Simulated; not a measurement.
# Er2Ir2, PBE: a self-consistent calculation at fixed positions

Program: an electronic-structure code (development build), plane waves with its own PAW datasets. The cell is a known structure type with other elements put in, at an estimated volume. It was generated, and needn't be a real material.

## Input

Lengths are in Å, energies in eV and positions fractional. Keys for the starting density, mixing and convergence are left out.

```yaml
crystal:
  lattice:
    - [4.52104994, 0.0, 0.0]
    - [0.0, 4.52104994, 0.0]
    - [0.0, 0.0, 4.0954043]
  atoms:
    - { symbol: Er, position: [0.5, 0.5, 0.0], spin: 3.0 }
    - { symbol: Ir, position: [0.0, 0.5, 0.5], spin: 1.0 }
    - { symbol: Ir, position: [0.5, 0.0, 0.5], spin: 1.0 }
    - { symbol: Er, position: [0.0, 0.0, 0.0], spin: 3.0 }
kpoints:
  mp_grid: { grid: [4, 4, 5], shift: [0.5, 0.5, 0.0] }
magnetization:
  spin_polarized: true
scf:
  occupations: { method: fermi_dirac, width: 0.0814 }
hamiltonian:
  pseudopotentials: { kind: paw }
  xc: pbe
basis:
  ecutwfc: 420
```

## Result

- Free energy: -48047.1078 eV per cell, -12011.7769 eV per atom (its zero depends on the PAW datasets)
- Energy extrapolated to zero smearing: -48047.0273 eV per cell
- Valence electrons: 78
- k-points at the start of the run: 40 (the crystal's symmetry wasn't imposed)
- Spin: collinear
- Total spin moment of the cell: about 5.5 μB

Electrons near each atom are the smooth valence density's integral over a sphere (radii in Å: Er 1.40, Ir 1.40). The spheres may overlap, only waves up to 11 Å⁻¹ are summed, and the values aren't ionic charges. The spin moments are the program's own, from other spheres that don't overlap.

| Atom | Electrons | Spin moment, μB |
|---|---|---|
| Er 1 | 20.00 | 2.67 |
| Ir 2 | 15.81 | 0.10 |
| Ir 3 | 15.81 | 0.10 |
| Er 4 | 20.00 | 2.67 |

Long-wave Fourier components of the smooth valence density, as the integral over the cell of the density times exp(-iG·r), in electrons:

| h k l | d, Å | Re | Im |
|---|---|---|---|
| 0 0 1 | 4.095 | 8.71 | 0.00 |
| 1 1 0 | 3.197 | 8.97 | 0.00 |
| 1 -1 0 | 3.197 | 8.97 | 0.00 |
| 1 1 1 | 2.520 | 41.6 | 0.00 |
| 1 1 -1 | 2.520 | 41.6 | 0.00 |
| 1 -1 1 | 2.520 | 41.7 | 0.00 |
| 1 -1 -1 | 2.520 | 41.7 | 0.00 |
| 0 2 0 | 2.260 | 37.1 | 0.00 |
| 2 0 0 | 2.260 | 37.1 | 0.00 |
| 0 0 2 | 2.048 | 32.5 | 0.00 |
| 0 2 1 | 1.979 | 9.05 | 0.00 |
| 0 2 -1 | 1.979 | 9.05 | 0.00 |
| 2 0 1 | 1.979 | 9.05 | 0.00 |
| 2 0 -1 | 1.979 | 9.05 | 0.00 |

This state isn't known to be the ground state. An open f shell has many self-consistent states, and a run often ends in a higher one.
